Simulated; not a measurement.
# K2Ag4P2S8, PBE: a self-consistent calculation at fixed positions

Program: an electronic-structure code (development build), plane waves with its own PAW datasets. The cell is a slab in vacuum. It was generated, and needn't be a real material.

## Input

Lengths are in Å, energies in eV and positions fractional. Keys for the starting density, mixing and convergence are left out.

```yaml
crystal:
  lattice:
    - [6.273226, 0.0, 0.0]
    - [-2.625931, 5.666151, 0.0]
    - [0.0, 0.0, 26.35177892]
  atoms:
    - { symbol: K, position: [0.767292, 0.246934, 0.42957619] }
    - { symbol: K, position: [0.166522, 0.847376, 0.63009433] }
    - { symbol: Ag, position: [0.406907, 0.588178, 0.3823437] }
    - { symbol: Ag, position: [0.820023, 0.195178, 0.58069699] }
    - { symbol: Ag, position: [0.12585, 0.899521, 0.48120776] }
    - { symbol: Ag, position: [0.514691, 0.497749, 0.67744113] }
    - { symbol: P, position: [0.06081, 0.943197, 0.33232276] }
    - { symbol: P, position: [0.467152, 0.541927, 0.53117193] }
    - { symbol: S, position: [0.235563, 0.140226, 0.39709006] }
    - { symbol: S, position: [0.631227, 0.730409, 0.59246727] }
    - { symbol: S, position: [0.040431, 0.607494, 0.33954103] }
    - { symbol: S, position: [0.440665, 0.200007, 0.53878596] }
    - { symbol: S, position: [0.724697, 0.919448, 0.32255887] }
    - { symbol: S, position: [0.128963, 0.515775, 0.52350115] }
    - { symbol: S, position: [0.651967, 0.713516, 0.46555951] }
    - { symbol: S, position: [0.058142, 0.313843, 0.66481153] }
kpoints:
  mp_grid: { grid: [3, 3, 1], shift: [0.0, 0.5, 0.0] }
magnetization:
  spin_polarized: false
scf:
  occupations: { method: fermi_dirac }
  lower_state_search: "off"
hamiltonian:
  pseudopotentials: { kind: paw }
  xc: pbe
efield:
  axis: 3
  dipole_correction: true
basis:
  ecutwfc: 420
```

## Result

- Free energy: -42169.7849 eV per cell, -2635.6116 eV per atom (its zero depends on the PAW datasets)
- Energy extrapolated to zero smearing: -42169.6676 eV per cell
- Valence electrons: 152
- k-points at the start of the run: 5
- Spin: not polarised

Electrons near each atom are the smooth valence density's integral over a sphere (radii in Å: K 1.40, Ag 1.40, P 1.39, S 1.32). The spheres may overlap, only waves up to 11 Å⁻¹ are summed, and the values aren't ionic charges.

| Atom | Electrons |
|---|---|
| K 1 | 7.83 |
| K 2 | 7.82 |
| Ag 3 | 17.94 |
| Ag 4 | 17.95 |
| Ag 5 | 17.94 |
| Ag 6 | 17.84 |
| P 7 | 4.99 |
| P 8 | 5.47 |
| S 9 | 5.39 |
| S 10 | 5.49 |
| S 11 | 5.34 |
| S 12 | 5.43 |
| S 13 | 5.30 |
| S 14 | 5.44 |
| S 15 | 5.39 |
| S 16 | 5.12 |

Long-wave Fourier components of the smooth valence density, as its integral over the cell times exp(-iG·r), in electrons:

| h k l | d, Å | Re | Im |
|---|---|---|---|
| 0 0 1 | 26.352 | -115 | 5.98 |
| 0 0 2 | 13.176 | 35.9 | -4.36 |
| 0 0 3 | 8.784 | 21.6 | -2.76 |
| 0 0 4 | 6.588 | -26.4 | 5.81 |
| 1 0 0 | 5.692 | -5.51 | -6.41 |
| 0 1 0 | 5.666 | -11.0 | 5.85 |
| 1 0 1 | 5.563 | -7.92 | -0.38 |
| 1 0 -1 | 5.563 | 7.67 | 11.4 |
| 0 1 1 | 5.540 | 15.8 | -12.6 |
| 0 1 -1 | 5.540 | -12.3 | 5.96 |
| 1 -1 0 | 5.275 | 15.3 | 9.79 |
| 0 0 5 | 5.270 | 0.96 | 0.39 |
| 1 0 2 | 5.225 | 26.0 | -3.20 |
| 1 0 -2 | 5.225 | -3.61 | -2.91 |

This state isn't known to be the ground state.
